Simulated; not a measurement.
# K2NaAlC6, a composed functional: a self-consistent calculation at fixed positions

Program: an electronic-structure code (development build), plane waves with its own PAW datasets. The cell is a known structure type with other elements put in, at an estimated volume. It was generated, and needn't be a real material.

## Input

Lengths are in Å, energies in eV and positions fractional. Keys for the starting density, mixing and convergence are left out.

```yaml
crystal:
  lattice:
    - [0.0, 3.947326, 3.947326]
    - [3.947326, 0.0, 3.947326]
    - [3.947326, 3.947326, 0.0]
  atoms:
    - { symbol: K, position: [0.25, 0.25, 0.25] }
    - { symbol: K, position: [0.75, 0.75, 0.75] }
    - { symbol: Na, position: [0.5, 0.5, 0.5] }
    - { symbol: Al, position: [0.0, 0.0, 0.0] }
    - { symbol: C, position: [0.7775, 0.2225, 0.2225] }
    - { symbol: C, position: [0.2225, 0.7775, 0.2225] }
    - { symbol: C, position: [0.2225, 0.7775, 0.7775] }
    - { symbol: C, position: [0.7775, 0.2225, 0.7775] }
    - { symbol: C, position: [0.2225, 0.2225, 0.7775] }
    - { symbol: C, position: [0.7775, 0.7775, 0.2225] }
kpoints:
  mp_grid: { grid: [4, 4, 4], shift: [0.0, 0.0, 0.0] }
magnetization:
  spin_polarized: false
scf:
  occupations: { method: cold, width: 0.092 }
  lower_state_search: "off"
hamiltonian:
  pseudopotentials: { kind: paw }
  xc: { exchange: { b88: 0.26, slater: 0.74 }, correlation: pbe }
basis:
  ecutwfc: 420
```

## Result

- Free energy: -6379.0886 eV per cell, -637.9089 eV per atom (its zero depends on the PAW datasets)
- Energy extrapolated to zero smearing: -6379.0847 eV per cell
- Valence electrons: 54
- k-points at the start of the run: 8
- Spin: not polarised

Electrons near each atom are the smooth valence density's integral over a sphere (radii in Å: K 1.40, Na 1.40, Al 1.40, C 1.06). The spheres may overlap, only waves up to 11 Å⁻¹ are summed, and the values aren't ionic charges.

| Atom | Electrons |
|---|---|
| K 1 | 8.04 |
| K 2 | 8.04 |
| Na 3 | 9.23 |
| Al 4 | 5.75 |
| C 5 | 3.36 |
| C 6 | 3.36 |
| C 7 | 3.36 |
| C 8 | 3.36 |
| C 9 | 3.36 |
| C 10 | 3.36 |

Long-wave Fourier components of the smooth valence density, as its integral over the cell times exp(-iG·r), in electrons:

| h k l | d, Å | Re | Im |
|---|---|---|---|
| 0 0 1 | 4.558 | -2.98 | 0.00 |
| 0 1 0 | 4.558 | -2.98 | 0.00 |
| 1 0 0 | 4.558 | -2.98 | 0.00 |
| 1 1 1 | 4.558 | -2.98 | 0.00 |
| 0 1 1 | 3.947 | 2.29 | 0.00 |
| 1 0 1 | 3.947 | 2.29 | 0.00 |
| 1 1 0 | 3.947 | 2.29 | 0.00 |
| 1 2 1 | 2.791 | 12.8 | 0.00 |
| 2 1 1 | 2.791 | 12.8 | 0.00 |
| 0 1 -1 | 2.791 | 12.8 | 0.00 |
| 1 0 -1 | 2.791 | 12.8 | 0.00 |
| 1 1 2 | 2.791 | 12.8 | 0.00 |
| 1 -1 0 | 2.791 | 12.8 | 0.00 |
| 0 1 2 | 2.380 | -6.26 | 0.00 |

This state isn't known to be the ground state.
